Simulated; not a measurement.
# Zn3NbAg2Re2, r2SCAN: a self-consistent calculation at fixed positions

Program: an electronic-structure code (development build), plane waves with its own PAW datasets. The cell is a crystal's, with a point defect. It was generated, and needn't be a real material.

## Input

Lengths are in Å, energies in eV and positions fractional. Keys for the starting density, mixing and convergence are left out.

```yaml
crystal:
  lattice:
    - [-3.140399, 0.040162, 3.243839]
    - [3.050548, 0.07088, 3.153988]
    - [0.030718, 6.258469, 0.111043]
  atoms:
    - { symbol: Zn, position: [0.012574, 0.501581, 0.258335] }
    - { symbol: Zn, position: [0.490522, 0.011547, 0.739505] }
    - { symbol: Zn, position: [0.993158, 0.50593, 0.755336] }
    - { symbol: Nb, position: [0.499974, 0.01003, 0.258068] }
    - { symbol: Ag, position: [0.003637, 0.986298, 0.008486] }
    - { symbol: Ag, position: [0.509381, 0.501613, 0.496737] }
    - { symbol: Re, position: [0.006375, 0.998966, 0.501724] }
    - { symbol: Re, position: [0.496979, 0.491151, 0.002802] }
kpoints:
  mp_grid: { grid: [4, 4, 3], shift: [0.0, 0.0, 0.0] }
magnetization:
  spin_polarized: false
scf:
  occupations: { method: fermi_dirac }
  lower_state_search: "off"
hamiltonian:
  pseudopotentials: { kind: paw }
  xc: r2scan
basis:
  ecutwfc: 500
```

## Result

- Free energy: -51507.1622 eV per cell, -6438.3953 eV per atom (its zero depends on the PAW datasets)
- Energy extrapolated to zero smearing: -51507.0940 eV per cell
- Valence electrons: 117
- k-points at the start of the run: 26
- Spin: not polarised

Electrons near each atom are the smooth valence density's integral over a sphere (radii in Å: Zn 1.40, Nb 1.40, Ag 1.40, Re 1.40). The spheres may overlap, only waves up to 11 Å⁻¹ are summed, and the values aren't ionic charges.

| Atom | Electrons |
|---|---|
| Zn 1 | 11.58 |
| Zn 2 | 11.51 |
| Zn 3 | 11.50 |
| Nb 4 | 11.54 |
| Ag 5 | 18.26 |
| Ag 6 | 18.32 |
| Re 7 | 13.64 |
| Re 8 | 13.59 |

Long-wave Fourier components of the smooth valence density, as its integral over the cell times exp(-iG·r), in electrons:

| h k l | d, Å | Re | Im |
|---|---|---|---|
| 0 0 1 | 6.255 | -1.50 | -1.51 |
| 1 0 0 | 4.512 | 0.59 | -1.08 |
| 0 1 0 | 4.384 | -0.72 | 0.08 |
| 1 0 1 | 3.690 | 8.92 | -2.08 |
| 0 1 1 | 3.645 | 7.73 | 1.45 |
| 1 0 -1 | 3.630 | 10.1 | 0.40 |
| 0 1 -1 | 3.538 | 7.87 | -0.49 |
| 1 1 0 | 3.196 | 10.5 | 1.60 |
| 0 0 2 | 3.128 | 10.3 | -0.28 |
| 1 -1 0 | 3.094 | 10.1 | -4.46 |
| 1 1 1 | 2.888 | 2.12 | -0.44 |
| 1 1 -1 | 2.807 | -0.11 | 5.30 |
| 1 -1 -1 | 2.785 | -0.87 | 2.24 |
| 1 -1 1 | 2.762 | 2.72 | -3.45 |

This state isn't known to be the ground state.
